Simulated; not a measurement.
# Ba2O6TbSb, a composed functional: a self-consistent calculation at fixed positions

Program: an electronic-structure code (development build), plane waves with its own PAW datasets. The cell matches entry 1535918 of the Crystallography Open Database, at 1.037 times its volume per atom.

## Input

Lengths are in Å, energies in eV and positions fractional. Keys for the starting density, mixing and convergence are left out.

```yaml
crystal:
  lattice:
    - [0.0, 4.277859, 4.277859]
    - [4.277859, 0.0, 4.277859]
    - [4.277859, 4.277859, 0.0]
  atoms:
    - { symbol: Ba, position: [0.25, 0.25, 0.25] }
    - { symbol: Ba, position: [0.75, 0.75, 0.75] }
    - { symbol: O, position: [0.765, 0.235, 0.235] }
    - { symbol: O, position: [0.235, 0.765, 0.235] }
    - { symbol: O, position: [0.235, 0.765, 0.765] }
    - { symbol: O, position: [0.765, 0.235, 0.765] }
    - { symbol: O, position: [0.235, 0.235, 0.765] }
    - { symbol: O, position: [0.765, 0.765, 0.235] }
    - { symbol: Tb, position: [0.5, 0.5, 0.5] }
    - { symbol: Sb, position: [0.0, 0.0, 0.0] }
kpoints:
  mp_grid: { grid: [4, 4, 4], shift: [0.0, 0.0, 0.0] }
magnetization:
  spin_polarized: false
scf:
  occupations: { method: fermi_dirac, width: 0.0422 }
  lower_state_search: "off"
hamiltonian:
  pseudopotentials: { kind: paw }
  xc:
    exchange: { pbe: { weight: 1.0, kappa: 0.453, mu: 0.2631 } }
    correlation: { pbe: { weight: 1.0, beta: 0.0401 } }
total_charge: -1
basis:
  ecutwfc: 420
```

## Result

- Free energy: -31895.3762 eV per cell, -3189.5376 eV per atom (its zero depends on the PAW datasets)
- Energy extrapolated to zero smearing: -31895.3008 eV per cell
- Valence electrons: 91
- k-points at the start of the run: 8
- Spin: not polarised

Electrons near each atom are the smooth valence density's integral over a sphere (radii in Å: Ba 1.40, O 0.95, Tb 1.40, Sb 1.40). The spheres may overlap, only waves up to 11 Å⁻¹ are summed, and the values aren't ionic charges.

| Atom | Electrons |
|---|---|
| Ba 1 | 7.39 |
| Ba 2 | 7.39 |
| O 3 | 5.72 |
| O 4 | 5.72 |
| O 5 | 5.72 |
| O 6 | 5.72 |
| O 7 | 5.72 |
| O 8 | 5.72 |
| Tb 9 | 17.28 |
| Sb 10 | 13.97 |

Long-wave Fourier components of the smooth valence density, as its integral over the cell times exp(-iG·r), in electrons:

| h k l | d, Å | Re | Im |
|---|---|---|---|
| 0 0 1 | 4.940 | -0.54 | 0.00 |
| 0 1 0 | 4.940 | -0.54 | 0.00 |
| 1 0 0 | 4.940 | -0.54 | 0.00 |
| 1 1 1 | 4.940 | -0.54 | 0.00 |
| 0 1 1 | 4.278 | 25.2 | 0.00 |
| 1 0 1 | 4.278 | 25.2 | 0.00 |
| 1 1 0 | 4.278 | 25.2 | 0.00 |
| 0 1 -1 | 3.025 | 18.7 | 0.00 |
| 1 0 -1 | 3.025 | 18.7 | 0.00 |
| 1 1 2 | 3.025 | 18.7 | 0.00 |
| 1 2 1 | 3.025 | 18.7 | 0.00 |
| 1 -1 0 | 3.025 | 18.7 | 0.00 |
| 2 1 1 | 3.025 | 18.7 | 0.00 |
| 0 1 2 | 2.580 | -3.40 | 0.00 |

A later search on this cell and these settings reached a state 8.4 meV per atom lower, so the state above isn't the ground state.
